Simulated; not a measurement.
# YbSi2, r2SCAN: a self-consistent calculation at fixed positions

Program: an electronic-structure code (development build), plane waves with its own PAW datasets. The cell is a known structure type with other elements put in, at an estimated volume. It was generated, and needn't be a real material.

## Input

Lengths are in Å, energies in eV and positions fractional. Keys for the starting density, mixing and convergence are left out.

```yaml
crystal:
  lattice:
    - [3.782001, 0.0, 0.0]
    - [-1.891001, 3.275311, 0.0]
    - [0.0, 0.0, 5.108158]
  atoms:
    - { symbol: Yb, position: [0.0, 0.0, 0.0] }
    - { symbol: Si, position: [0.3333, 0.6667, 0.4] }
    - { symbol: Si, position: [0.6667, 0.3333, 0.6] }
kpoints:
  mp_grid: { grid: [6, 6, 4], shift: [0.0, 0.0, 0.5] }
magnetization:
  spin_polarized: false
scf:
  occupations: { method: fermi_dirac }
  lower_state_search: standard
hamiltonian:
  pseudopotentials: { kind: paw }
  xc: r2scan
basis:
  ecutwfc: 500
```

## Result

- Free energy: -15085.2110 eV per cell, -5028.4037 eV per atom (its zero depends on the PAW datasets)
- Energy extrapolated to zero smearing: -15085.1821 eV per cell
- Valence electrons: 32
- k-points at the start of the run: 42
- Spin: not polarised

Electrons near each atom are the smooth valence density's integral over a sphere (radii in Å: Yb 1.40, Si 1.40). The spheres may overlap, only waves up to 11 Å⁻¹ are summed, and the values aren't ionic charges.

| Atom | Electrons |
|---|---|
| Yb 1 | 22.06 |
| Si 2 | 3.49 |
| Si 3 | 3.49 |

Long-wave Fourier components of the smooth valence density, as the integral over the cell of the density times exp(-iG·r), in electrons:

| h k l | d, Å | Re | Im |
|---|---|---|---|
| 0 0 1 | 5.108 | 16.3 | 0.00 |
| 0 1 0 | 3.275 | 15.8 | 0.00 |
| 1 0 0 | 3.275 | 15.8 | 0.00 |
| 1 -1 0 | 3.275 | 15.8 | 0.00 |
| 0 1 1 | 2.757 | 17.2 | 0.00 |
| 0 1 -1 | 2.757 | 15.4 | 0.00 |
| 1 0 1 | 2.757 | 15.4 | 0.00 |
| 1 0 -1 | 2.757 | 17.2 | 0.00 |
| 1 -1 1 | 2.757 | 17.2 | 0.00 |
| 1 -1 -1 | 2.757 | 15.4 | 0.00 |
| 0 0 2 | 2.554 | 15.2 | 0.00 |
| 0 1 2 | 2.014 | 12.2 | 0.00 |
| 0 1 -2 | 2.014 | 12.1 | 0.00 |
| 1 0 2 | 2.014 | 12.1 | 0.00 |

This state isn't known to be the ground state.
